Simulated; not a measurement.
# BiSr, r2SCAN: a self-consistent calculation at fixed positions

Program: an electronic-structure code (development build), plane waves with its own PAW datasets. The cell is a known structure type with other elements put in, then strained and with its atoms displaced. It was generated, and needn't be a real material.

## Input

Lengths are in Å, energies in eV and positions fractional. Keys for the starting density, mixing and convergence are left out.

```yaml
crystal:
  lattice:
    - [0.003851, 3.182783, 3.177952]
    - [3.20963, 0.000396, 3.181407]
    - [3.211564, 3.188171, -0.001537]
  atoms:
    - { symbol: Bi, position: [0.089696, 0.994734, 0.950413] }
    - { symbol: Sr, position: [0.522724, 0.46232, 0.495016] }
kpoints:
  mp_grid: { grid: [5, 5, 5], shift: [0.0, 0.0, 0.0] }
magnetization:
  spin_polarized: false
scf:
  occupations: { method: gaussian, width: 0.0411 }
  lower_state_search: "off"
hamiltonian:
  pseudopotentials: { kind: paw }
  xc: r2scan
basis:
  ecutwfc: 500
```

## Result

- Free energy: -15966.9890 eV per cell, -7983.4945 eV per atom (its zero depends on the PAW datasets)
- Energy extrapolated to zero smearing: -15966.9879 eV per cell
- Valence electrons: 25
- k-points at the start of the run: 63
- Spin: not polarised

Electrons near each atom are the smooth valence density's integral over a sphere (radii in Å: Bi 1.40, Sr 1.40). The spheres may overlap, only waves up to 11 Å⁻¹ are summed, and the values aren't ionic charges.

| Atom | Electrons |
|---|---|
| Bi 1 | 13.07 |
| Sr 2 | 8.16 |

Long-wave Fourier components of the smooth valence density, as its integral over the cell times exp(-iG·r), in electrons:

| h k l | d, Å | Re | Im |
|---|---|---|---|
| 0 0 1 | 3.688 | 3.47 | 2.78 |
| 1 1 1 | 3.686 | 3.75 | -2.81 |
| 0 1 0 | 3.686 | 4.09 | -1.02 |
| 1 0 0 | 3.680 | 2.50 | -4.34 |
| 0 1 1 | 3.209 | 12.8 | 4.19 |
| 1 0 1 | 3.185 | 13.1 | -2.65 |
| 1 1 0 | 3.180 | 12.2 | -3.84 |
| 1 1 2 | 2.263 | 8.34 | 0.97 |
| 1 2 1 | 2.260 | 8.10 | 0.08 |
| 1 -1 0 | 2.259 | 7.24 | -4.13 |
| 1 0 -1 | 2.258 | 6.40 | -4.63 |
| 0 1 -1 | 2.252 | 8.07 | -0.85 |
| 2 1 1 | 2.249 | 6.77 | -3.80 |
| 1 2 2 | 1.933 | 1.99 | -0.34 |

This state isn't known to be the ground state.
